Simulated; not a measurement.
# Pd2F3O, RPBE with spin-orbit coupling: a self-consistent calculation at fixed positions

Program: an electronic-structure code (development build), plane waves with its own PAW datasets. The cell is a crystal's, with a point defect. It was generated, and needn't be a real material.

## Input

Lengths are in Å, energies in eV and positions fractional. Keys for the starting density, mixing and convergence are left out.

```yaml
crystal:
  lattice:
    - [4.859637, -0.035854, -0.011497]
    - [-0.035854, 4.695204, 0.078921]
    - [-0.00785, 0.053889, 3.394327]
  atoms:
    - { symbol: Pd, position: [0.027652, 0.03434, 0.867816], spin: 1, spin_axis: [0.04145, -0.90589, 0.42149] }
    - { symbol: Pd, position: [0.497288, 0.494215, 0.461411], spin: 1, spin_axis: [0.04145, -0.90589, 0.42149] }
    - { symbol: F, position: [0.253359, 0.278724, 0.973065] }
    - { symbol: O, position: [0.156782, 0.85894, 0.504292] }
    - { symbol: F, position: [0.703341, 0.661562, 0.92902] }
    - { symbol: F, position: [0.838416, 0.146258, 0.497837] }
kpoints:
  mp_grid: { grid: [4, 4, 5], shift: [0.0, 0.0, 0.5] }
magnetization:
  noncollinear: true
  spin_orbit: true
scf:
  occupations: { method: fermi_dirac }
hamiltonian:
  pseudopotentials: { kind: paw_fr }
  xc: rpbe
basis:
  ecutwfc: 420
```

## Result

- Free energy: -16953.2159 eV per cell, -2825.5360 eV per atom (its zero depends on the PAW datasets)
- Energy extrapolated to zero smearing: -16953.1687 eV per cell
- Valence electrons: 63
- k-points at the start of the run: 80
- Spin: spinor wavefunctions
- Total spin moment of the cell: about (0.7, 0.5, 0.2) μB

Electrons near each atom are the smooth valence density's integral over a sphere (radii in Å: Pd 1.40, F 0.96, O 0.95). The spheres may overlap, only waves up to 11 Å⁻¹ are summed, and the values aren't ionic charges. The spin moments are the program's own, under a smooth weight round each atom that overlaps its neighbours', so an atom can show some of a neighbour's spin and they needn't add up to the total.

| Atom | Electrons | Spin moment (x, y, z), μB |
|---|---|---|
| Pd 1 | 19.96 | -0.02, -0.02, -0.02 |
| Pd 2 | 17.04 | 0.53, 0.34, 0.17 |
| F 3 | 6.99 | 0.04, 0.02, 0.01 |
| O 4 | 5.83 | 0.04, 0.03, 0.01 |
| F 5 | 6.70 | 0.11, 0.07, 0.04 |
| F 6 | 7.00 | 0.01, 0.00, 0.00 |

Long-wave Fourier components of the smooth valence density, as its integral over the cell times exp(-iG·r), in electrons:

| h k l | d, Å | Re | Im |
|---|---|---|---|
| 1 0 0 | 4.859 | 3.91 | -2.11 |
| 0 1 0 | 4.693 | 2.19 | -5.23 |
| 1 -1 0 | 3.401 | 32.8 | 0.46 |
| 0 0 1 | 3.393 | -3.61 | 9.64 |
| 1 1 0 | 3.351 | 24.9 | -7.08 |
| 0 1 1 | 2.793 | 9.00 | 7.77 |
| 1 0 -1 | 2.788 | 11.1 | -12.3 |
| 1 0 1 | 2.776 | 11.5 | 7.25 |
| 0 1 -1 | 2.708 | 7.82 | -10.1 |
| 1 -1 -1 | 2.435 | 8.49 | -8.12 |
| 2 0 0 | 2.430 | 6.24 | -4.50 |
| 1 1 1 | 2.409 | -15.0 | -3.17 |
| 1 -1 1 | 2.371 | 8.71 | 6.41 |
| 1 1 -1 | 2.360 | -22.9 | -7.12 |

This state isn't known to be the ground state.
